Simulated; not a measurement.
# H12Cs4Be4, PBE: a self-consistent calculation at fixed positions

Program: an electronic-structure code (development build), plane waves with its own PAW datasets. The cell is strained, with displaced atoms. It was generated, and needn't be a real material.

## Input

Lengths are in Å, energies in eV and positions fractional. Keys for the starting density, mixing and convergence are left out.

```yaml
crystal:
  lattice:
    - [10.202699, -0.012495, 0.018637]
    - [-0.007276, 5.977932, -0.013833]
    - [-2.40883, -0.014424, 7.485629]
  atoms:
    - { symbol: H, position: [0.438087, 0.273736, 0.636757] }
    - { symbol: H, position: [0.956994, 0.28646, 0.641583] }
    - { symbol: H, position: [0.048781, 0.754045, 0.35789] }
    - { symbol: H, position: [0.54643, 0.745665, 0.362993] }
    - { symbol: Cs, position: [0.087622, 0.725528, 0.755368] }
    - { symbol: Cs, position: [0.588426, 0.774629, 0.763066] }
    - { symbol: Cs, position: [0.403734, 0.235049, 0.224075] }
    - { symbol: Cs, position: [0.907846, 0.233698, 0.218859] }
    - { symbol: H, position: [0.355425, 0.41761, 0.83418] }
    - { symbol: H, position: [0.850575, 0.472446, 0.835338] }
    - { symbol: H, position: [0.1537, 0.958578, 0.159174] }
    - { symbol: H, position: [0.652322, 0.962665, 0.168895] }
    - { symbol: H, position: [0.140202, 0.544282, 0.155822] }
    - { symbol: H, position: [0.644227, 0.533129, 0.181656] }
    - { symbol: H, position: [0.365606, 0.035774, 0.822345] }
    - { symbol: H, position: [0.85293, 0.057609, 0.834937] }
    - { symbol: Be, position: [0.370702, 0.240659, 0.763887] }
    - { symbol: Be, position: [0.887307, 0.266703, 0.746055] }
    - { symbol: Be, position: [0.122448, 0.734965, 0.230562] }
    - { symbol: Be, position: [0.624567, 0.752193, 0.244919] }
kpoints:
  mp_grid: { grid: [2, 3, 3], shift: [0.0, 0.0, 0.0] }
magnetization:
  spin_polarized: false
scf:
  occupations: { method: fermi_dirac }
  lower_state_search: "off"
hamiltonian:
  pseudopotentials: { kind: paw }
  xc: pbe
basis:
  ecutwfc: 420
```

## Result

- Free energy: -23246.0025 eV per cell, -1162.3001 eV per atom (its zero depends on the PAW datasets)
- Energy extrapolated to zero smearing: -23246.0025 eV per cell
- Valence electrons: 56
- k-points at the start of the run: 10
- Spin: not polarised

Electrons near each atom are the smooth valence density's integral over a sphere (radii in Å: H 0.66, Cs 1.40, Be 1.31). The spheres may overlap, only waves up to 11 Å⁻¹ are summed, and the values aren't ionic charges.

| Atom | Electrons |
|---|---|
| H 1 | 0.70 |
| H 2 | 0.76 |
| H 3 | 0.69 |
| H 4 | 0.70 |
| Cs 5 | 6.68 |
| Cs 6 | 6.68 |
| Cs 7 | 6.68 |
| Cs 8 | 6.68 |
| H 9 | 0.77 |
| H 10 | 0.66 |
| H 11 | 0.66 |
| H 12 | 0.68 |
| H 13 | 0.73 |
| H 14 | 0.69 |
| H 15 | 0.73 |
| H 16 | 0.66 |
| Be 17 | 2.58 |
| Be 18 | 2.20 |
| Be 19 | 2.20 |
| Be 20 | 2.16 |

Long-wave Fourier components of the smooth valence density, as its integral over the cell times exp(-iG·r), in electrons:

| h k l | d, Å | Re | Im |
|---|---|---|---|
| 1 0 0 | 9.718 | 0.19 | -0.31 |
| 0 0 1 | 7.490 | 5.34 | 0.24 |
| 1 0 -1 | 7.063 | 0.01 | 0.06 |
| 0 1 0 | 5.978 | 0.77 | -0.35 |
| 1 0 1 | 5.214 | 0.19 | 0.10 |
| 1 -1 0 | 5.100 | -1.45 | 0.65 |
| 1 1 0 | 5.083 | -2.37 | 0.82 |
| 2 0 0 | 4.859 | 10.8 | 0.54 |
| 2 0 -1 | 4.798 | -9.21 | 0.09 |
| 0 1 -1 | 4.683 | 12.7 | -0.15 |
| 0 1 1 | 4.662 | -11.7 | -2.55 |
| 1 1 -1 | 4.567 | 0.58 | 1.99 |
| 1 -1 -1 | 4.559 | 0.41 | 1.73 |
| 1 -1 1 | 3.940 | -0.60 | -1.13 |

This state isn't known to be the ground state.
